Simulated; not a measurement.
# Zn2P2Ca, PBE: a self-consistent calculation at fixed positions

Program: an electronic-structure code (development build), plane waves with its own PAW datasets. The cell is strained, with displaced atoms. It was generated, and needn't be a real material.

## Input

Lengths are in Å, energies in eV and positions fractional. Keys for the starting density, mixing and convergence are left out.

```yaml
crystal:
  lattice:
    - [2.107934, 3.660307, -0.026652]
    - [-1.995958, 3.595658, -0.006878]
    - [-0.033476, -0.032773, 6.895266]
  atoms:
    - { symbol: Zn, position: [0.373483, 0.294786, 0.587662] }
    - { symbol: Zn, position: [0.643897, 0.673229, 0.346514] }
    - { symbol: P, position: [0.386153, 0.30375, 0.272053] }
    - { symbol: P, position: [0.661487, 0.687982, 0.738941] }
    - { symbol: Ca, position: [0.966962, 0.069482, 0.991875] }
kpoints:
  mp_grid: { grid: [5, 5, 3], shift: [0.5, 0.0, 0.5] }
magnetization:
  spin_polarized: false
scf:
  occupations: { method: fermi_dirac }
  lower_state_search: "off"
hamiltonian:
  pseudopotentials: { kind: paw }
  xc: pbe
basis:
  ecutwfc: 420
```

## Result

- Free energy: -9969.0621 eV per cell, -1993.8124 eV per atom (its zero depends on the PAW datasets)
- Energy extrapolated to zero smearing: -9969.0613 eV per cell
- Valence electrons: 44
- k-points at the start of the run: 38
- Spin: not polarised

Electrons near each atom are the smooth valence density's integral over a sphere (radii in Å: Zn 1.40, P 1.39, Ca 1.40). The spheres may overlap, only waves up to 11 Å⁻¹ are summed, and the values aren't ionic charges.

| Atom | Electrons |
|---|---|
| Zn 1 | 11.42 |
| Zn 2 | 11.36 |
| P 3 | 4.77 |
| P 4 | 4.51 |
| Ca 5 | 8.43 |

Long-wave Fourier components of the smooth valence density, as its integral over the cell times exp(-iG·r), in electrons:

| h k l | d, Å | Re | Im |
|---|---|---|---|
| 0 0 1 | 6.895 | -7.94 | -2.73 |
| 1 1 0 | 3.627 | -4.51 | -1.52 |
| 1 0 0 | 3.619 | -9.15 | 2.52 |
| 0 1 0 | 3.524 | -2.78 | -3.42 |
| 0 0 2 | 3.447 | 2.43 | 1.36 |
| 1 1 -1 | 3.222 | 18.4 | -4.01 |
| 1 0 -1 | 3.222 | 8.68 | 0.69 |
| 1 1 1 | 3.198 | 4.79 | -2.90 |
| 1 0 1 | 3.188 | 20.0 | 4.71 |
| 0 1 1 | 3.143 | 16.6 | 2.59 |
| 0 1 -1 | 3.133 | 2.69 | -1.80 |
| 1 0 -2 | 2.513 | 15.4 | -4.42 |
| 1 1 -2 | 2.510 | -6.99 | 3.36 |
| 1 1 2 | 2.487 | 16.9 | 5.03 |

This state isn't known to be the ground state.
